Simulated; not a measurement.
# TiCs2Cl6, a composed functional: a self-consistent calculation at fixed positions

Program: an electronic-structure code (development build), plane waves with its own PAW datasets. The cell matches entry 1010194 of the Crystallography Open Database, at 0.973 times its volume per atom.

## Input

Lengths are in Å, energies in eV and positions fractional. Keys for the starting density, mixing and convergence are left out.

```yaml
crystal:
  lattice:
    - [0.0, 5.06260163, 5.06260163]
    - [5.06260163, 0.0, 5.06260163]
    - [5.06260163, 5.06260163, 0.0]
  atoms:
    - { symbol: Ti, position: [0.0, 0.0, 0.0] }
    - { symbol: Cs, position: [0.25, 0.25, 0.25] }
    - { symbol: Cs, position: [0.75, 0.75, 0.75] }
    - { symbol: Cl, position: [0.77, 0.23, 0.23] }
    - { symbol: Cl, position: [0.23, 0.77, 0.23] }
    - { symbol: Cl, position: [0.23, 0.77, 0.77] }
    - { symbol: Cl, position: [0.77, 0.23, 0.77] }
    - { symbol: Cl, position: [0.23, 0.23, 0.77] }
    - { symbol: Cl, position: [0.77, 0.77, 0.23] }
kpoints:
  mp_grid: { grid: [3, 3, 3], shift: [0.0, 0.0, 0.0] }
magnetization:
  spin_polarized: false
scf:
  occupations: { method: cold, width: 0.0283 }
  lower_state_search: "off"
hamiltonian:
  pseudopotentials: { kind: paw }
  xc: { exchange: r2scan, correlation: pbe }
basis:
  ecutwfc: 500
```

## Result

- Free energy: -20396.4945 eV per cell, -2266.2772 eV per atom (its zero depends on the PAW datasets)
- Energy extrapolated to zero smearing: -20396.4945 eV per cell
- Valence electrons: 72
- k-points at the start of the run: 4
- Spin: not polarised

Electrons near each atom are the smooth valence density's integral over a sphere (radii in Å: Ti 1.40, Cs 1.40, Cl 1.28). The spheres may overlap, only waves up to 11 Å⁻¹ are summed, and the values aren't ionic charges.

| Atom | Electrons |
|---|---|
| Ti 1 | 11.07 |
| Cs 2 | 6.70 |
| Cs 3 | 6.70 |
| Cl 4 | 6.28 |
| Cl 5 | 6.28 |
| Cl 6 | 6.28 |
| Cl 7 | 6.28 |
| Cl 8 | 6.28 |
| Cl 9 | 6.28 |

Long-wave Fourier components of the smooth valence density, as its integral over the cell times exp(-iG·r), in electrons:

| h k l | d, Å | Re | Im |
|---|---|---|---|
| 0 0 1 | 5.846 | 14.5 | 0.00 |
| 0 1 0 | 5.846 | 14.5 | 0.00 |
| 1 0 0 | 5.846 | 14.5 | 0.00 |
| 1 1 1 | 5.846 | 14.5 | 0.00 |
| 0 1 1 | 5.063 | 9.30 | 0.00 |
| 1 0 1 | 5.063 | 9.30 | 0.00 |
| 1 1 0 | 5.063 | 9.30 | 0.00 |
| 0 1 -1 | 3.580 | 7.89 | 0.00 |
| 1 0 -1 | 3.580 | 7.89 | 0.00 |
| 1 1 2 | 3.580 | 7.89 | 0.00 |
| 1 2 1 | 3.580 | 7.89 | 0.00 |
| 1 -1 0 | 3.580 | 7.89 | 0.00 |
| 2 1 1 | 3.580 | 7.89 | 0.00 |
| 0 1 2 | 3.053 | 6.28 | 0.00 |

This state isn't known to be the ground state.
